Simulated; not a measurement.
# Au4Y6, PBE: a self-consistent calculation at fixed positions

Program: an electronic-structure code (development build), plane waves with its own PAW datasets. The cell is strained, with displaced atoms. It was generated, and needn't be a real material.

## Input

Lengths are in Å, energies in eV and positions fractional. Keys for the starting density, mixing and convergence are left out.

```yaml
crystal:
  lattice:
    - [8.227243, -0.30561, -0.080001]
    - [-0.30561, 8.396433, -0.098036]
    - [-0.038784, -0.047528, 3.994691]
  atoms:
    - { symbol: Au, position: [0.650508, 0.154313, 0.018536] }
    - { symbol: Au, position: [0.874972, 0.646451, 0.971003] }
    - { symbol: Au, position: [0.383627, 0.863293, 0.996862] }
    - { symbol: Au, position: [0.136349, 0.354431, 0.032487] }
    - { symbol: "Y", position: [0.992003, 0.006213, 0.026929] }
    - { symbol: "Y", position: [0.494267, 0.503225, 0.005435] }
    - { symbol: "Y", position: [0.154603, 0.675611, 0.499693] }
    - { symbol: "Y", position: [0.341348, 0.162384, 0.518202] }
    - { symbol: "Y", position: [0.823193, 0.346897, 0.486997] }
    - { symbol: "Y", position: [0.66358, 0.839989, 0.504805] }
kpoints:
  mp_grid: { grid: [3, 2, 5], shift: [0.0, 0.0, 0.0] }
magnetization:
  spin_polarized: false
scf:
  occupations: { method: fermi_dirac }
  lower_state_search: "off"
hamiltonian:
  pseudopotentials: { kind: paw }
  xc: pbe
basis:
  ecutwfc: 420
```

## Result

- Free energy: -75696.2093 eV per cell, -7569.6209 eV per atom (its zero depends on the PAW datasets)
- Energy extrapolated to zero smearing: -75696.0143 eV per cell
- Valence electrons: 142
- k-points at the start of the run: 16
- Spin: not polarised

Electrons near each atom are the smooth valence density's integral over a sphere (radii in Å: Au 1.40, Y 1.40). The spheres may overlap, only waves up to 11 Å⁻¹ are summed, and the values aren't ionic charges.

| Atom | Electrons |
|---|---|
| Au 1 | 17.88 |
| Au 2 | 17.85 |
| Au 3 | 17.83 |
| Au 4 | 17.81 |
| Y 5 | 8.78 |
| Y 6 | 8.76 |
| Y 7 | 8.74 |
| Y 8 | 8.74 |
| Y 9 | 8.80 |
| Y 10 | 8.76 |

Long-wave Fourier components of the smooth valence density, as its integral over the cell times exp(-iG·r), in electrons:

| h k l | d, Å | Re | Im |
|---|---|---|---|
| 0 1 0 | 8.377 | 0.41 | -0.70 |
| 1 0 0 | 8.209 | 0.07 | 2.67 |
| 1 -1 0 | 6.093 | -20.0 | 0.30 |
| 1 1 0 | 5.658 | -18.6 | 0.89 |
| 0 2 0 | 4.189 | -14.0 | 1.13 |
| 2 0 0 | 4.105 | -4.14 | 1.25 |
| 0 0 1 | 3.993 | 43.1 | -2.65 |
| 1 -2 0 | 3.848 | -20.3 | 2.49 |
| 2 -1 0 | 3.798 | 23.7 | -5.59 |
| 0 1 -1 | 3.640 | 5.67 | -0.73 |
| 1 2 0 | 3.624 | 18.6 | -4.87 |
| 1 0 -1 | 3.621 | 1.81 | 1.66 |
| 2 1 0 | 3.583 | -23.2 | 8.36 |
| 0 1 1 | 3.571 | -5.63 | -1.91 |

This state isn't known to be the ground state.
